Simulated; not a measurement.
# O6Ti2Re2, PBE +U: a self-consistent calculation at fixed positions

Program: an electronic-structure code (development build), plane waves with its own PAW datasets. The cell is a known structure type with other elements put in, then strained and with its atoms displaced. It was generated, and needn't be a real material.

## Input

Lengths are in Å, energies in eV and positions fractional. Keys for the starting density, mixing and convergence are left out.

```yaml
crystal:
  lattice:
    - [2.35778, -4.559485, -0.114771]
    - [-0.038211, 2.766413, -4.094719]
    - [3.136529, 4.524967, 0.141459]
  atoms:
    - { symbol: O, position: [0.483666, 0.711179, 0.633225] }
    - { symbol: O, position: [0.278637, 0.149025, 0.624573] }
    - { symbol: O, position: [0.858382, 0.520649, 0.627369] }
    - { symbol: O, position: [0.51735, 0.298835, 0.354016] }
    - { symbol: O, position: [0.72694, 0.884703, 0.357685] }
    - { symbol: O, position: [0.134111, 0.477047, 0.36832] }
    - { symbol: Ti, position: [0.144178, 0.844915, 0.473427] }
    - { symbol: Ti, position: [0.855533, 0.166331, 0.544521] }
    - { symbol: Re, position: [0.355009, 0.669871, 0.043604] }
    - { symbol: Re, position: [0.661231, 0.344596, 0.958325] }
kpoints:
  mp_grid: { grid: [4, 4, 4], shift: [0.0, 0.0, 0.0] }
magnetization:
  spin_polarized: true
scf:
  occupations: { method: fermi_dirac }
hamiltonian:
  pseudopotentials: { kind: paw }
  xc: pbe
  hubbard:
    projectors: all-electron-ortho-atomic
    sites:
      - { species: Re, l: d, u_eff: 0.9 }
      - { species: Ti, l: d, u_eff: 3.57 }
basis:
  ecutwfc: 420
```

## Result

- Free energy: -30122.6994 eV per cell, -3012.2699 eV per atom (its zero depends on the PAW datasets)
- Energy extrapolated to zero smearing: -30122.6466 eV per cell
- Valence electrons: 90
- k-points at the start of the run: 36
- Spin: collinear, with every site's spin moment under 0.01 μB

Electrons near each atom are the smooth valence density's integral over a sphere (radii in Å: O 0.95, Ti 1.40, Re 1.40). The spheres may overlap, only waves up to 11 Å⁻¹ are summed, and the values aren't ionic charges.

| Atom | Electrons |
|---|---|
| O 1 | 5.76 |
| O 2 | 5.87 |
| O 3 | 5.84 |
| O 4 | 5.78 |
| O 5 | 5.86 |
| O 6 | 5.80 |
| Ti 7 | 12.86 |
| Ti 8 | 12.75 |
| Re 9 | 13.53 |
| Re 10 | 13.49 |

Long-wave Fourier components of the smooth valence density, as its integral over the cell times exp(-iG·r), in electrons:

| h k l | d, Å | Re | Im |
|---|---|---|---|
| 0 0 1 | 4.686 | -17.3 | 0.14 |
| 1 0 0 | 4.248 | -6.56 | 0.85 |
| 0 1 0 | 4.170 | -7.72 | -0.51 |
| 1 -1 -1 | 4.139 | -9.90 | 0.48 |
| 1 0 -1 | 3.837 | -13.7 | 0.12 |
| 1 -1 0 | 3.691 | -11.2 | 0.31 |
| 0 1 1 | 3.639 | -9.86 | 0.79 |
| 0 1 -1 | 2.767 | -14.5 | 0.97 |
| 1 0 1 | 2.732 | -17.0 | 1.38 |
| 1 -1 -2 | 2.727 | -16.4 | -1.27 |
| 2 -1 -1 | 2.564 | 14.8 | 0.43 |
| 1 1 0 | 2.561 | 16.3 | -1.21 |
| 1 -2 -1 | 2.470 | 15.0 | 1.22 |
| 1 0 -2 | 2.414 | 5.45 | -0.75 |

This state isn't known to be the ground state.
